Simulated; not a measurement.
# SiCs2F6, r2SCAN: a self-consistent calculation at fixed positions

Program: an electronic-structure code (development build), plane waves with its own PAW datasets. The cell is a known structure type with other elements put in, then strained and with its atoms displaced. It was generated, and needn't be a real material.

## Input

Lengths are in Å, energies in eV and positions fractional. Keys for the starting density, mixing and convergence are left out.

```yaml
crystal:
  lattice:
    - [0.026133, 4.484903, 4.460638]
    - [4.484153, 0.019583, 4.467188]
    - [4.503169, 4.51047, 0.000567]
  atoms:
    - { symbol: Si, position: [0.012821, 0.987415, 0.024735] }
    - { symbol: Cs, position: [0.259998, 0.245178, 0.254161] }
    - { symbol: Cs, position: [0.773217, 0.751437, 0.73089] }
    - { symbol: F, position: [0.801614, 0.209339, 0.204864] }
    - { symbol: F, position: [0.19397, 0.772283, 0.208433] }
    - { symbol: F, position: [0.189171, 0.803448, 0.808343] }
    - { symbol: F, position: [0.792026, 0.19718, 0.806444] }
    - { symbol: F, position: [0.198693, 0.207022, 0.804155] }
    - { symbol: F, position: [0.791202, 0.782286, 0.214572] }
kpoints:
  mp_grid: { grid: [4, 4, 4], shift: [0.0, 0.0, 0.5] }
magnetization:
  spin_polarized: false
scf:
  occupations: { method: fermi_dirac }
  lower_state_search: "off"
hamiltonian:
  pseudopotentials: { kind: paw }
  xc: r2scan
basis:
  ecutwfc: 500
```

## Result

- Free energy: -16881.4356 eV per cell, -1875.7151 eV per atom (its zero depends on the PAW datasets)
- Energy extrapolated to zero smearing: -16881.4356 eV per cell
- Valence electrons: 64
- k-points at the start of the run: 32
- Spin: not polarised

Electrons near each atom are the smooth valence density's integral over a sphere (radii in Å: Si 1.40, Cs 1.40, F 0.96). The spheres may overlap, only waves up to 11 Å⁻¹ are summed, and the values aren't ionic charges.

| Atom | Electrons |
|---|---|
| Si 1 | 5.57 |
| Cs 2 | 6.69 |
| Cs 3 | 6.69 |
| F 4 | 6.75 |
| F 5 | 6.82 |
| F 6 | 6.76 |
| F 7 | 6.71 |
| F 8 | 6.75 |
| F 9 | 6.73 |

Long-wave Fourier components of the smooth valence density, as the integral over the cell of the density times exp(-iG·r), in electrons:

| h k l | d, Å | Re | Im |
|---|---|---|---|
| 1 1 1 | 5.188 | 13.8 | 0.12 |
| 0 0 1 | 5.187 | 13.1 | -0.85 |
| 0 1 0 | 5.158 | 12.3 | 0.36 |
| 1 0 0 | 5.148 | 14.9 | 0.33 |
| 1 0 1 | 4.488 | 6.34 | -0.28 |
| 0 1 1 | 4.480 | 6.42 | 0.41 |
| 1 1 0 | 4.464 | 5.64 | 1.88 |
| 1 1 2 | 3.187 | 0.77 | -0.37 |
| 0 1 -1 | 3.167 | -0.61 | -2.31 |
| 1 2 1 | 3.165 | -1.03 | 2.29 |
| 2 1 1 | 3.163 | 0.31 | -3.04 |
| 1 0 -1 | 3.160 | 0.40 | -1.39 |
| 1 -1 0 | 3.155 | 0.09 | -1.05 |
| 1 0 2 | 2.712 | -1.50 | -0.23 |

This state isn't known to be the ground state.
